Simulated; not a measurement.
# HoS2Rb, r2SCAN: a self-consistent calculation at fixed positions

Program: an electronic-structure code (development build), plane waves with its own PAW datasets. The cell is a known structure type with other elements put in, at an estimated volume. It was generated, and needn't be a real material.

## Input

Lengths are in Å, energies in eV and positions fractional. Keys for the starting density, mixing and convergence are left out.

```yaml
crystal:
  lattice:
    - [1.98042176, 3.43018371, 0.0]
    - [-1.98042176, 3.43018371, 0.0]
    - [0.0, -2.28678881, 7.55514713]
  atoms:
    - { symbol: Ho, position: [0.5, 0.5, 0.5] }
    - { symbol: S, position: [0.2303, 0.2303, 0.6909] }
    - { symbol: S, position: [0.7697, 0.7697, 0.3091] }
    - { symbol: Rb, position: [0.0, 0.0, 0.0] }
kpoints:
  mp_grid: { grid: [5, 5, 3], shift: [0.0, 0.0, 0.0] }
magnetization:
  spin_polarized: false
scf:
  occupations: { method: tetrahedron }
hamiltonian:
  pseudopotentials: { kind: paw }
  xc: r2scan
basis:
  ecutwfc: 500
```

## Result

- Free energy: -16425.2113 eV per cell, -4106.3028 eV per atom (its zero depends on the PAW datasets)
- Valence electrons: 42
- k-points at the start of the run: 24
- Spin: not polarised

Electrons near each atom are the smooth valence density's integral over a sphere (radii in Å: Ho 1.40, S 1.32, Rb 1.40). The spheres may overlap, only waves up to 11 Å⁻¹ are summed, and the values aren't ionic charges.

| Atom | Electrons |
|---|---|
| Ho 1 | 18.89 |
| S 2 | 5.43 |
| S 3 | 5.43 |
| Rb 4 | 7.50 |

Long-wave Fourier components of the smooth valence density, as its integral over the cell times exp(-iG·r), in electrons:

| h k l | d, Å | Re | Im |
|---|---|---|---|
| 0 0 1 | 7.555 | -15.4 | 0.00 |
| 0 0 2 | 3.778 | 15.2 | 0.00 |
| 0 1 0 | 3.392 | -8.89 | 0.00 |
| 1 1 -1 | 3.392 | -8.88 | 0.00 |
| 1 0 0 | 3.392 | -8.89 | 0.00 |
| 0 1 -1 | 3.283 | 12.9 | 0.00 |
| 1 1 0 | 3.283 | 12.9 | 0.00 |
| 1 0 -1 | 3.283 | 12.9 | 0.00 |
| 0 1 1 | 2.934 | 21.9 | 0.00 |
| 1 0 1 | 2.934 | 21.9 | 0.00 |
| 1 1 -2 | 2.934 | 22.0 | 0.00 |
| 0 1 -2 | 2.735 | -6.36 | 0.00 |
| 1 0 -2 | 2.735 | -6.36 | 0.00 |
| 1 1 1 | 2.735 | -6.37 | 0.00 |

This state isn't known to be the ground state.
